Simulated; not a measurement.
# Si2As2Ta2, PBEsol: a self-consistent calculation at fixed positions

Program: an electronic-structure code (development build), plane waves with its own PAW datasets. The cell is strained, with displaced atoms. It was generated, and needn't be a real material.

## Input

Lengths are in Å, energies in eV and positions fractional. Keys for the starting density, mixing and convergence are left out.

```yaml
crystal:
  lattice:
    - [3.493115, -0.00129, 0.00973]
    - [-0.00129, 3.509345, -0.000781]
    - [0.02185, -0.001754, 7.850521]
  atoms:
    - { symbol: Si, position: [0.970979, 0.966521, 0.990301] }
    - { symbol: Si, position: [0.509218, 0.503449, 0.977106] }
    - { symbol: As, position: [0.545009, 0.978042, 0.60135] }
    - { symbol: As, position: [0.024174, 0.520864, 0.347142] }
    - { symbol: Ta, position: [0.511789, 0.966518, 0.266437] }
    - { symbol: Ta, position: [0.055772, 0.564123, 0.749462] }
kpoints:
  mp_grid: { grid: [5, 5, 3], shift: [0.5, 0.5, 0.0] }
magnetization:
  spin_polarized: false
scf:
  occupations: { method: fermi_dirac }
  lower_state_search: "off"
hamiltonian:
  pseudopotentials: { kind: paw }
  xc: pbesol
basis:
  ecutwfc: 420
```

## Result

- Free energy: -30483.5587 eV per cell, -5080.5931 eV per atom (its zero depends on the PAW datasets)
- Energy extrapolated to zero smearing: -30483.5395 eV per cell
- Valence electrons: 64
- k-points at the start of the run: 38
- Spin: not polarised

Electrons near each atom are the smooth valence density's integral over a sphere (radii in Å: Si 1.40, As 1.40, Ta 1.40). The spheres may overlap, only waves up to 11 Å⁻¹ are summed, and the values aren't ionic charges.

| Atom | Electrons |
|---|---|
| Si 1 | 3.89 |
| Si 2 | 3.89 |
| As 3 | 14.32 |
| As 4 | 14.48 |
| Ta 5 | 11.48 |
| Ta 6 | 11.53 |

Long-wave Fourier components of the smooth valence density, as its integral over the cell times exp(-iG·r), in electrons:

| h k l | d, Å | Re | Im |
|---|---|---|---|
| 0 0 1 | 7.850 | -13.9 | -2.36 |
| 0 0 2 | 3.925 | -13.7 | 2.33 |
| 0 1 0 | 3.509 | 0.42 | 8.13 |
| 1 0 0 | 3.493 | -0.16 | -0.32 |
| 0 1 -1 | 3.204 | -2.06 | -2.92 |
| 0 1 1 | 3.203 | -4.23 | -0.60 |
| 1 0 1 | 3.198 | 2.79 | -2.07 |
| 1 0 -1 | 3.185 | 2.97 | -0.25 |
| 0 0 3 | 2.617 | 14.7 | 6.44 |
| 0 1 -2 | 2.617 | 5.77 | 13.0 |
| 1 0 2 | 2.617 | -1.78 | 18.5 |
| 0 1 2 | 2.616 | 5.34 | -19.4 |
| 1 0 -2 | 2.602 | -9.08 | -12.7 |
| 1 -1 0 | 2.477 | -25.5 | 4.85 |

This state isn't known to be the ground state.
